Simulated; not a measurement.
# Si4Mg8Zn, BLYP: a self-consistent calculation at fixed positions

Program: an electronic-structure code (development build), plane waves with its own PAW datasets. The cell is a crystal's, with a point defect. It was generated, and needn't be a real material.

## Input

Lengths are in Å, energies in eV and positions fractional. Keys for the starting density, mixing and convergence are left out.

```yaml
crystal:
  lattice:
    - [-3.323413, 3.357309, 6.688991]
    - [3.324939, -3.369372, 6.695785]
    - [3.32449, 3.363655, -0.002634]
  atoms:
    - { symbol: Si, position: [0.999207, 0.00018, 0.003659] }
    - { symbol: Si, position: [0.998361, 0.502749, 0.508642] }
    - { symbol: Si, position: [0.502301, 0.996638, 0.496443] }
    - { symbol: Si, position: [0.50614, 0.497243, 0.01053] }
    - { symbol: Mg, position: [0.127568, 0.123843, 0.495575] }
    - { symbol: Mg, position: [0.136578, 0.622822, 0.996532] }
    - { symbol: Mg, position: [0.626119, 0.125113, 0.003464] }
    - { symbol: Mg, position: [0.622819, 0.624056, 0.504203] }
    - { symbol: Mg, position: [0.377697, 0.377338, 0.49708] }
    - { symbol: Mg, position: [0.37056, 0.877042, 0.000134] }
    - { symbol: Mg, position: [0.872, 0.376109, 0.007457] }
    - { symbol: Mg, position: [0.876492, 0.870553, 0.487441] }
    - { symbol: Zn, position: [0.258762, 0.231183, 0.114418] }
kpoints:
  mp_grid: { grid: [3, 3, 4], shift: [0.0, 0.5, 0.5] }
magnetization:
  spin_polarized: false
scf:
  occupations: { method: gaussian, width: 0.0211 }
  lower_state_search: "off"
hamiltonian:
  pseudopotentials: { kind: paw }
  xc: blyp
basis:
  ecutwfc: 420
```

## Result

- Free energy: -21301.4715 eV per cell, -1638.5747 eV per atom (its zero depends on the PAW datasets)
- Energy extrapolated to zero smearing: -21301.4706 eV per cell
- Valence electrons: 108
- k-points at the start of the run: 18
- Spin: not polarised

Electrons near each atom are the smooth valence density's integral over a sphere (radii in Å: Si 1.40, Mg 1.40, Zn 1.40). The spheres may overlap, only waves up to 11 Å⁻¹ are summed, and the values aren't ionic charges.

| Atom | Electrons |
|---|---|
| Si 1 | 3.20 |
| Si 2 | 3.19 |
| Si 3 | 3.20 |
| Si 4 | 3.22 |
| Mg 5 | 8.93 |
| Mg 6 | 8.82 |
| Mg 7 | 8.83 |
| Mg 8 | 8.82 |
| Mg 9 | 8.90 |
| Mg 10 | 8.84 |
| Mg 11 | 8.82 |
| Mg 12 | 8.81 |
| Zn 13 | 11.33 |

Long-wave Fourier components of the smooth valence density, as its integral over the cell times exp(-iG·r), in electrons:

| h k l | d, Å | Re | Im |
|---|---|---|---|
| 0 1 0 | 7.729 | 1.00 | -11.0 |
| 1 0 0 | 7.718 | -1.24 | -11.6 |
| 1 1 0 | 6.692 | -9.99 | -0.77 |
| 0 0 1 | 4.729 | 7.79 | -8.13 |
| 1 -1 0 | 4.729 | 10.2 | -2.12 |
| 0 1 -1 | 4.052 | 7.90 | -6.30 |
| 1 0 1 | 4.048 | -6.38 | -7.62 |
| 1 2 0 | 4.037 | -2.64 | 9.29 |
| 2 1 0 | 4.033 | -0.20 | 9.08 |
| 1 0 -1 | 4.016 | 5.32 | -7.48 |
| 0 1 1 | 4.016 | -5.74 | -9.18 |
| 0 2 0 | 3.864 | -0.83 | -2.17 |
| 1 1 -1 | 3.864 | 1.34 | -6.51 |
| 1 1 1 | 3.860 | 1.28 | 5.57 |

This state isn't known to be the ground state.
